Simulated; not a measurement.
# Cr6Sr10, PBE: a self-consistent calculation at fixed positions

Program: an electronic-structure code (development build), plane waves with its own PAW datasets. The cell is a known structure type with other elements put in, at an estimated volume. It was generated, and needn't be a real material.

## Input

Lengths are in Å, energies in eV and positions fractional. Keys for the starting density, mixing and convergence are left out.

```yaml
crystal:
  lattice:
    - [0.0, 8.134107, 0.0]
    - [8.134107, 0.0, 0.0]
    - [4.067053, 4.067053, -7.745458]
  symmetry: { detect: false, time_reversal: true }
  atoms:
    - { symbol: Cr, position: [0.25, 0.25, 0.5], spin: 3.0 }
    - { symbol: Cr, position: [0.75, 0.75, 0.5], spin: 3.0 }
    - { symbol: Sr, position: [0.0, 0.0, 0.0] }
    - { symbol: Sr, position: [0.5, 0.5, 0.0] }
    - { symbol: Sr, position: [0.8161, 0.3161, 0.7056] }
    - { symbol: Sr, position: [0.3161, 0.4783, 0.7056] }
    - { symbol: Sr, position: [0.4783, 0.9783, 0.7056] }
    - { symbol: Sr, position: [0.9783, 0.8161, 0.7056] }
    - { symbol: Sr, position: [0.6839, 0.5217, 0.2944] }
    - { symbol: Sr, position: [0.1839, 0.6839, 0.2944] }
    - { symbol: Sr, position: [0.0217, 0.1839, 0.2944] }
    - { symbol: Sr, position: [0.5217, 0.0217, 0.2944] }
    - { symbol: Cr, position: [0.879, 0.379, 0.0], spin: 3.0 }
    - { symbol: Cr, position: [0.379, 0.121, 0.0], spin: 3.0 }
    - { symbol: Cr, position: [0.121, 0.621, 0.0], spin: 3.0 }
    - { symbol: Cr, position: [0.621, 0.879, 0.0], spin: 3.0 }
kpoints:
  mp_grid: { grid: [3, 3, 3], shift: [0.0, 0.0, 0.5] }
magnetization:
  spin_polarized: true
scf:
  occupations: { method: fermi_dirac, width: 0.1378 }
hamiltonian:
  pseudopotentials: { kind: paw }
  xc: pbe
basis:
  ecutwfc: 420
```

## Result

- Free energy: -55698.9382 eV per cell, -3481.1836 eV per atom (its zero depends on the PAW datasets)
- Energy extrapolated to zero smearing: -55698.4598 eV per cell
- Valence electrons: 184
- k-points at the start of the run: 14
- Spin: collinear
- Total spin moment of the cell: about 9.1 μB

Electrons near each atom are the smooth valence density's integral over a sphere (radii in Å: Cr 1.40, Sr 1.40). The spheres may overlap, only waves up to 11 Å⁻¹ are summed, and the values aren't ionic charges. The spin moments are the program's own, from other spheres that don't overlap.

| Atom | Electrons | Spin moment, μB |
|---|---|---|
| Cr 1 | 12.87 | 4.33 |
| Cr 2 | 12.87 | 4.33 |
| Sr 3 | 8.11 | 0.00 |
| Sr 4 | 8.11 | 0.00 |
| Sr 5 | 8.07 | 0.00 |
| Sr 6 | 8.07 | 0.01 |
| Sr 7 | 8.07 | 0.01 |
| Sr 8 | 8.07 | 0.00 |
| Sr 9 | 8.07 | 0.00 |
| Sr 10 | 8.07 | 0.01 |
| Sr 11 | 8.07 | 0.01 |
| Sr 12 | 8.07 | 0.00 |
| Cr 13 | 12.98 | -3.79 |
| Cr 14 | 12.98 | 3.76 |
| Cr 15 | 12.98 | 3.76 |
| Cr 16 | 12.98 | -3.79 |

Long-wave Fourier components of the smooth valence density, as its integral over the cell times exp(-iG·r), in electrons:

| h k l | d, Å | Re | Im |
|---|---|---|---|
| 0 0 1 | 7.745 | 24.5 | 0.00 |
| 1 -1 0 | 5.752 | -0.49 | -0.03 |
| 1 1 1 | 5.752 | -0.49 | 0.03 |
| 1 1 0 | 4.618 | -30.6 | 0.00 |
| 1 -1 1 | 4.618 | -30.6 | 0.00 |
| 1 -1 -1 | 4.618 | -30.6 | 0.00 |
| 1 1 2 | 4.618 | -30.6 | 0.00 |
| 1 0 -1 | 4.359 | 0.00 | 0.03 |
| 1 0 2 | 4.359 | 0.00 | 0.03 |
| 0 2 1 | 4.067 | 10.7 | -0.03 |
| 2 0 1 | 4.067 | 10.7 | 0.00 |
| 0 0 2 | 3.873 | 36.2 | 0.00 |
| 0 2 0 | 3.601 | -1.17 | 0.03 |
| 2 0 0 | 3.601 | -1.17 | 0.00 |

This state isn't known to be the ground state.
